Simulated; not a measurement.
# SnLi2Au, a composed functional: a self-consistent calculation at fixed positions

Program: an electronic-structure code (development build), plane waves with its own PAW datasets. The cell is a known structure type with other elements put in, then strained and with its atoms displaced. It was generated, and needn't be a real material.

## Input

Lengths are in Å, energies in eV and positions fractional. Keys for the starting density, mixing and convergence are left out.

```yaml
crystal:
  lattice:
    - [-0.090345, 3.259529, 3.21179]
    - [3.265572, -0.036847, 3.158292]
    - [3.297052, 3.23751, -0.068327]
  atoms:
    - { symbol: Sn, position: [0.997336, 0.051815, 0.967953] }
    - { symbol: Li, position: [0.20936, 0.265556, 0.27677] }
    - { symbol: Au, position: [0.821312, 0.697412, 0.7561] }
    - { symbol: Li, position: [0.471008, 0.544936, 0.499623] }
kpoints:
  mp_grid: { grid: [5, 5, 5], shift: [0.5, 0.5, 0.5] }
magnetization:
  spin_polarized: false
scf:
  occupations: { method: fermi_dirac }
  lower_state_search: "off"
hamiltonian:
  pseudopotentials: { kind: paw }
  xc: { exchange: rpw86, correlation: pbe }
basis:
  ecutwfc: 420
```

## Result

- Free energy: -19716.0304 eV per cell, -4929.0076 eV per atom (its zero depends on the PAW datasets)
- Energy extrapolated to zero smearing: -19716.0157 eV per cell
- Valence electrons: 39
- k-points at the start of the run: 63
- Spin: not polarised

Electrons near each atom are the smooth valence density's integral over a sphere (radii in Å: Sn 1.40, Li 1.40, Au 1.40). The spheres may overlap, only waves up to 11 Å⁻¹ are summed, and the values aren't ionic charges.

| Atom | Electrons |
|---|---|
| Sn 1 | 12.45 |
| Li 2 | 2.76 |
| Au 3 | 17.98 |
| Li 4 | 2.77 |

Long-wave Fourier components of the smooth valence density, as the integral over the cell of the density times exp(-iG·r), in electrons:

| h k l | d, Å | Re | Im |
|---|---|---|---|
| 1 0 0 | 3.838 | 14.3 | 10.3 |
| 0 0 1 | 3.806 | 7.62 | 13.8 |
| 0 1 0 | 3.756 | 2.44 | 8.53 |
| 1 1 1 | 3.701 | 5.34 | -12.3 |
| 0 1 1 | 3.324 | -3.38 | -4.81 |
| 1 0 1 | 3.267 | -2.55 | 7.96 |
| 1 1 0 | 3.217 | -4.06 | -1.69 |
| 1 0 -1 | 2.356 | 17.5 | -3.77 |
| 1 -1 0 | 2.351 | 15.2 | -2.87 |
| 1 1 2 | 2.309 | 17.8 | -1.54 |
| 0 1 -1 | 2.298 | 16.5 | -0.29 |
| 2 1 1 | 2.287 | 16.3 | -4.90 |
| 1 2 1 | 2.270 | 16.9 | -1.81 |
| 1 -1 -1 | 2.026 | -1.68 | -3.86 |

This state isn't known to be the ground state.
